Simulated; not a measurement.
# O6PrMoBa2, PBE: a self-consistent calculation at fixed positions

Program: an electronic-structure code (development build), plane waves with its own PAW datasets. The cell is a known structure type with other elements put in, at an estimated volume. It was generated, and needn't be a real material.

## Input

Lengths are in Å, energies in eV and positions fractional. Keys for the starting density, mixing and convergence are left out.

```yaml
crystal:
  lattice:
    - [-0.001347, 5.967876, 0.0]
    - [5.964782, 0.0, 0.0]
    - [-2.979996, 2.973458, -4.291032]
  atoms:
    - { symbol: O, position: [0.2691, 0.7349, 0.4678] }
    - { symbol: O, position: [0.7309, 0.2651, 0.5322] }
    - { symbol: O, position: [0.2248, 0.6892, 0.0004] }
    - { symbol: O, position: [0.7752, 0.3108, 0.9996] }
    - { symbol: Pr, position: [0.0, 0.0, 0.0] }
    - { symbol: Mo, position: [0.5, 0.5, 0.0] }
    - { symbol: O, position: [0.3123, 0.2481, 0.9902] }
    - { symbol: O, position: [0.6877, 0.7519, 0.0098] }
    - { symbol: Ba, position: [0.7504, 0.7413, 0.4832] }
    - { symbol: Ba, position: [0.2496, 0.2587, 0.5168] }
kpoints:
  mp_grid: { grid: [4, 4, 4], shift: [0.0, 0.0, 0.0] }
magnetization:
  spin_polarized: false
scf:
  occupations: { method: fermi_dirac, width: 0.1487 }
  lower_state_search: "off"
hamiltonian:
  pseudopotentials: { kind: paw }
  xc: pbe
basis:
  ecutwfc: 420
```

## Result

- Free energy: -27206.3813 eV per cell, -2720.6381 eV per atom (its zero depends on the PAW datasets)
- Energy extrapolated to zero smearing: -27205.9528 eV per cell
- Valence electrons: 83
- k-points at the start of the run: 36
- Spin: not polarised

Electrons near each atom are the smooth valence density's integral over a sphere (radii in Å: O 0.95, Pr 1.40, Mo 1.40, Ba 1.40). The spheres may overlap, only waves up to 11 Å⁻¹ are summed, and the values aren't ionic charges.

| Atom | Electrons |
|---|---|
| O 1 | 5.68 |
| O 2 | 5.68 |
| O 3 | 5.71 |
| O 4 | 5.71 |
| Pr 5 | 10.65 |
| Mo 6 | 13.63 |
| O 7 | 5.74 |
| O 8 | 5.74 |
| Ba 9 | 7.38 |
| Ba 10 | 7.38 |

Long-wave Fourier components of the smooth valence density, as the integral over the cell of the density times exp(-iG·r), in electrons:

| h k l | d, Å | Re | Im |
|---|---|---|---|
| 1 0 0 | 4.905 | -5.33 | 0.00 |
| 0 1 0 | 4.900 | -7.32 | 0.00 |
| 0 1 -1 | 4.896 | -8.11 | 0.00 |
| 1 0 1 | 4.894 | -3.02 | 0.00 |
| 0 0 1 | 4.291 | 17.9 | 0.00 |
| 1 -1 1 | 4.219 | 17.2 | 0.00 |
| 1 1 0 | 4.218 | 16.9 | 0.00 |
| 1 -1 0 | 3.012 | 10.7 | 0.00 |
| 1 1 -1 | 3.010 | 10.8 | 0.00 |
| 1 1 1 | 3.006 | 10.3 | 0.00 |
| 1 -1 2 | 3.005 | 10.9 | 0.00 |
| 2 0 1 | 2.984 | 13.6 | 0.00 |
| 0 2 -1 | 2.982 | 13.4 | 0.00 |
| 1 0 -1 | 2.582 | -2.17 | 0.00 |

This state isn't known to be the ground state. Spin polarisation was switched off, and a magnetic state may lie much lower.
